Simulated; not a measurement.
# As6CdSb, PBEsol: a self-consistent calculation at fixed positions

Program: an electronic-structure code (development build), plane waves with its own PAW datasets. The cell is a known structure type with other elements put in, then strained and with its atoms displaced. It was generated, and needn't be a real material.

## Input

Lengths are in Å, energies in eV and positions fractional. Keys for the starting density, mixing and convergence are left out.

```yaml
crystal:
  lattice:
    - [6.086903, 0.006478, 0.068943]
    - [-3.037841, 5.136043, -0.197076]
    - [0.058184, -3.59483, 5.939288]
  atoms:
    - { symbol: As, position: [0.49351, 0.274024, 0.241776] }
    - { symbol: As, position: [0.015025, 0.425845, 0.201383] }
    - { symbol: As, position: [0.801669, 0.854159, 0.288842] }
    - { symbol: As, position: [0.618616, 0.743811, 0.719378] }
    - { symbol: As, position: [0.003694, 0.632529, 0.775367] }
    - { symbol: As, position: [0.166372, 0.129286, 0.737459] }
    - { symbol: Cd, position: [0.510389, 0.034613, 0.515479] }
    - { symbol: Sb, position: [0.02799, 0.017381, 0.026611] }
kpoints:
  mp_grid: { grid: [4, 4, 3], shift: [0.5, 0.5, 0.5] }
magnetization:
  spin_polarized: false
scf:
  occupations: { method: gaussian, width: 0.0309 }
  lower_state_search: "off"
hamiltonian:
  pseudopotentials: { kind: paw }
  xc: pbesol
basis:
  ecutwfc: 420
```

## Result

- Free energy: -43460.3241 eV per cell, -5432.5405 eV per atom (its zero depends on the PAW datasets)
- Energy extrapolated to zero smearing: -43460.3227 eV per cell
- Valence electrons: 125
- k-points at the start of the run: 24
- Spin: not polarised

Electrons near each atom are the smooth valence density's integral over a sphere (radii in Å: As 1.40, Cd 1.40, Sb 1.40). The spheres may overlap, only waves up to 11 Å⁻¹ are summed, and the values aren't ionic charges.

| Atom | Electrons |
|---|---|
| As 1 | 13.92 |
| As 2 | 14.17 |
| As 3 | 13.92 |
| As 4 | 13.88 |
| As 5 | 14.47 |
| As 6 | 13.97 |
| Cd 7 | 18.75 |
| Sb 8 | 14.32 |

Long-wave Fourier components of the smooth valence density, as its integral over the cell times exp(-iG·r), in electrons:

| h k l | d, Å | Re | Im |
|---|---|---|---|
| 0 0 1 | 5.822 | -5.16 | 0.16 |
| 0 1 -1 | 5.007 | 8.46 | -7.29 |
| 1 0 0 | 5.004 | 8.61 | 6.68 |
| 1 -1 0 | 4.941 | 11.2 | -8.06 |
| 1 -1 1 | 4.587 | 19.1 | 4.17 |
| 1 0 -1 | 4.518 | 20.8 | -9.77 |
| 0 1 0 | 4.312 | 21.4 | -0.25 |
| 0 1 -2 | 3.430 | 35.4 | -6.54 |
| 1 0 1 | 3.335 | 38.5 | -3.59 |
| 1 -1 -1 | 3.272 | 13.7 | -4.86 |
| 2 -1 0 | 3.043 | -2.53 | 7.88 |
| 1 1 -1 | 2.986 | -2.98 | -0.32 |
| 1 -2 1 | 2.979 | 1.30 | -4.17 |
| 1 -1 2 | 2.974 | -13.1 | 5.05 |

This state isn't known to be the ground state.
